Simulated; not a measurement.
# Mn2, PBEsol: a self-consistent calculation at fixed positions

Program: an electronic-structure code (development build), plane waves with its own PAW datasets. The cell is a known structure type with other elements put in, at an estimated volume. It was generated, and needn't be a real material.

## Input

Lengths are in Å, energies in eV and positions fractional. Keys for the starting density, mixing and convergence are left out.

```yaml
crystal:
  lattice:
    - [2.62240583, 0.0, 0.0]
    - [0.0, 2.62240583, 0.0]
    - [0.0, 0.0, 3.70864189]
  atoms:
    - { symbol: Mn, position: [0.0, 0.0, 0.0], spin: 2.66, spin_axis: [-0.85683, -0.44733, 0.2564] }
    - { symbol: Mn, position: [0.5, 0.5, 0.5], spin: 2.66, spin_axis: [-0.02012, -0.98668, 0.16144] }
kpoints:
  mp_grid: { grid: [7, 7, 5], shift: [0.5, 0.5, 0.0] }
magnetization:
  noncollinear: true
  spin_orbit: false
scf:
  occupations: { method: gaussian, width: 0.2862 }
hamiltonian:
  pseudopotentials: { kind: paw }
  xc: pbesol
basis:
  ecutwfc: 420
```

## Result

The moments were held by a constraint that the input above leaves out: spin_locking {"lock_directions": true}.

- Free energy: -7736.8275 eV per cell, -3868.4138 eV per atom (its zero depends on the PAW datasets)
- Energy extrapolated to zero smearing: -7736.7509 eV per cell
- Valence electrons: 30
- k-points at the start of the run: 30
- Spin: spinor wavefunctions
- Total spin moment of the cell: about (-0.8, -1.2, 0.4) μB

Electrons near each atom are the smooth valence density's integral over a sphere (radii in Å: Mn 1.40). The spheres may overlap, only waves up to 11 Å⁻¹ are summed, and the values aren't ionic charges. The spin moments are the program's own, under a smooth weight round each atom that overlaps its neighbours', so an atom can show some of a neighbour's spin and they needn't add up to the total.

| Atom | Electrons | Spin moment (x, y, z), μB |
|---|---|---|
| Mn 1 | 14.69 | -0.68, -0.37, 0.21 |
| Mn 2 | 14.69 | -0.03, -0.79, 0.13 |

Long-wave Fourier components of the smooth valence density, as its integral over the cell times exp(-iG·r), in electrons:

| h k l | d, Å | Re | Im |
|---|---|---|---|
| 0 1 1 | 2.141 | 15.9 | 0.00 |
| 0 1 -1 | 2.141 | 15.9 | 0.00 |
| 1 0 1 | 2.141 | 15.9 | 0.00 |
| 1 0 -1 | 2.141 | 15.9 | 0.00 |
| 1 1 0 | 1.854 | 13.6 | 0.00 |
| 1 -1 0 | 1.854 | 13.6 | 0.00 |
| 0 0 2 | 1.854 | 13.6 | 0.00 |
| 0 2 0 | 1.311 | 8.21 | 0.00 |
| 2 0 0 | 1.311 | 8.21 | 0.00 |
| 1 1 2 | 1.311 | 8.21 | 0.00 |
| 1 1 -2 | 1.311 | 8.21 | 0.00 |
| 1 -1 2 | 1.311 | 8.21 | 0.00 |
| 1 -1 -2 | 1.311 | 8.21 | 0.00 |
| 1 2 1 | 1.118 | 5.65 | 0.00 |
